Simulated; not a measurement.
# Pb4O3H2I2, PBE: a self-consistent calculation at fixed positions

Program: an electronic-structure code (development build), plane waves with its own PAW datasets. The cell is a crystal's, with a point defect. It was generated, and needn't be a real material.

## Input

Lengths are in Å, energies in eV and positions fractional. Keys for the starting density, mixing and convergence are left out.

```yaml
crystal:
  lattice:
    - [0.042607, 4.003436, -0.076772]
    - [7.079792, -1.930433, -0.097747]
    - [3.677436, 0.203172, -8.916073]
  atoms:
    - { symbol: Pb, position: [0.638788, 0.283212, 0.461681] }
    - { symbol: Pb, position: [0.33807, 0.677203, 0.541725] }
    - { symbol: Pb, position: [0.654442, 0.335218, 0.85641] }
    - { symbol: Pb, position: [0.353739, 0.665186, 0.152334] }
    - { symbol: O, position: [0.780458, 0.502586, 0.60732] }
    - { symbol: O, position: [0.727809, 0.48049, 0.156064] }
    - { symbol: O, position: [0.239991, 0.528681, 0.820358] }
    - { symbol: H, position: [0.671475, 0.38043, 0.122344] }
    - { symbol: H, position: [0.315414, 0.620492, 0.890002] }
    - { symbol: I, position: [0.478031, 0.98108, 0.768658] }
    - { symbol: I, position: [0.495805, 0.997472, 0.239792] }
kpoints:
  mp_grid: { grid: [5, 3, 2], shift: [0.5, 0.0, 0.0] }
magnetization:
  spin_polarized: false
scf:
  occupations: { method: fermi_dirac }
  lower_state_search: "off"
hamiltonian:
  pseudopotentials: { kind: paw }
  xc: pbe
basis:
  ecutwfc: 420
```

## Result

- Free energy: -64383.3761 eV per cell, -5853.0342 eV per atom (its zero depends on the PAW datasets)
- Energy extrapolated to zero smearing: -64383.3596 eV per cell
- Valence electrons: 110
- k-points at the start of the run: 16
- Spin: not polarised

Electrons near each atom are the smooth valence density's integral over a sphere (radii in Å: Pb 1.40, O 0.95, H 0.66, I 1.40). The spheres may overlap, only waves up to 11 Å⁻¹ are summed, and the values aren't ionic charges.

| Atom | Electrons |
|---|---|
| Pb 1 | 11.91 |
| Pb 2 | 12.02 |
| Pb 3 | 12.01 |
| Pb 4 | 11.99 |
| O 5 | 5.64 |
| O 6 | 5.89 |
| O 7 | 5.70 |
| H 8 | 1.28 |
| H 9 | 0.76 |
| I 10 | 15.18 |
| I 11 | 15.22 |

Long-wave Fourier components of the smooth valence density, as its integral over the cell times exp(-iG·r), in electrons:

| h k l | d, Å | Re | Im |
|---|---|---|---|
| 0 0 1 | 8.839 | -4.13 | 3.75 |
| 0 1 1 | 6.663 | 7.98 | -3.81 |
| 0 1 0 | 6.513 | -8.13 | 1.46 |
| 0 1 2 | 4.609 | -1.25 | 4.62 |
| 0 1 -1 | 4.462 | -4.86 | 4.89 |
| 0 0 2 | 4.420 | -17.8 | -4.62 |
| 1 0 0 | 3.829 | -45.7 | 2.38 |
| 1 -1 0 | 3.820 | -44.6 | -4.73 |
| 1 0 1 | 3.728 | -0.17 | 0.08 |
| 1 -1 -1 | 3.615 | -0.03 | 3.92 |
| 0 2 1 | 3.549 | 2.39 | 7.40 |
| 1 -1 1 | 3.407 | 6.22 | 0.47 |
| 1 0 -1 | 3.332 | 0.52 | -4.31 |
| 0 2 2 | 3.331 | -49.7 | -9.81 |

This state isn't known to be the ground state.
